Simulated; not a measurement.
# LuAg2, r2SCAN: a self-consistent calculation at fixed positions

Program: an electronic-structure code (development build), plane waves with its own PAW datasets. The cell is a known structure type with other elements put in, at an estimated volume. It was generated, and needn't be a real material.

## Input

Lengths are in Å, energies in eV and positions fractional. Keys for the starting density, mixing and convergence are left out.

```yaml
crystal:
  lattice:
    - [0.0, 3.620935, 0.0]
    - [3.620935, 0.0, 0.0]
    - [1.810467, 1.810467, -4.520739]
  atoms:
    - { symbol: Lu, position: [0.0, 0.0, 0.0] }
    - { symbol: Ag, position: [0.333, 0.333, 0.334] }
    - { symbol: Ag, position: [0.667, 0.667, 0.666] }
kpoints:
  mp_grid: { grid: [5, 5, 4], shift: [0.0, 0.0, 0.5] }
magnetization:
  spin_polarized: false
scf:
  occupations: { method: fermi_dirac, width: 0.1333 }
  lower_state_search: "off"
hamiltonian:
  pseudopotentials: { kind: paw }
  xc: r2scan
basis:
  ecutwfc: 500
```

## Result

- Free energy: -29952.6226 eV per cell, -9984.2075 eV per atom (its zero depends on the PAW datasets)
- Energy extrapolated to zero smearing: -29952.6005 eV per cell
- Valence electrons: 63
- k-points at the start of the run: 30
- Spin: not polarised

Electrons near each atom are the smooth valence density's integral over a sphere (radii in Å: Lu 1.40, Ag 1.40). The spheres may overlap, only waves up to 11 Å⁻¹ are summed, and the values aren't ionic charges.

| Atom | Electrons |
|---|---|
| Lu 1 | 22.87 |
| Ag 2 | 18.19 |
| Ag 3 | 18.19 |

Long-wave Fourier components of the smooth valence density, as its integral over the cell times exp(-iG·r), in electrons:

| h k l | d, Å | Re | Im |
|---|---|---|---|
| 0 0 1 | 4.521 | 4.83 | 0.00 |
| 0 1 0 | 3.361 | 4.61 | 0.00 |
| 1 0 0 | 3.361 | 4.61 | 0.00 |
| 0 1 1 | 3.361 | 4.61 | 0.00 |
| 1 0 1 | 3.361 | 4.61 | 0.00 |
| 1 1 1 | 2.560 | 37.6 | 0.00 |
| 1 -1 0 | 2.560 | 37.6 | 0.00 |
| 0 1 2 | 2.316 | 34.3 | 0.00 |
| 0 1 -1 | 2.316 | 34.3 | 0.00 |
| 1 0 2 | 2.316 | 34.3 | 0.00 |
| 1 0 -1 | 2.316 | 34.3 | 0.00 |
| 0 0 2 | 2.260 | 4.48 | 0.00 |
| 1 1 0 | 2.228 | 4.39 | 0.00 |
| 1 1 2 | 2.228 | 4.39 | 0.00 |

This state isn't known to be the ground state.
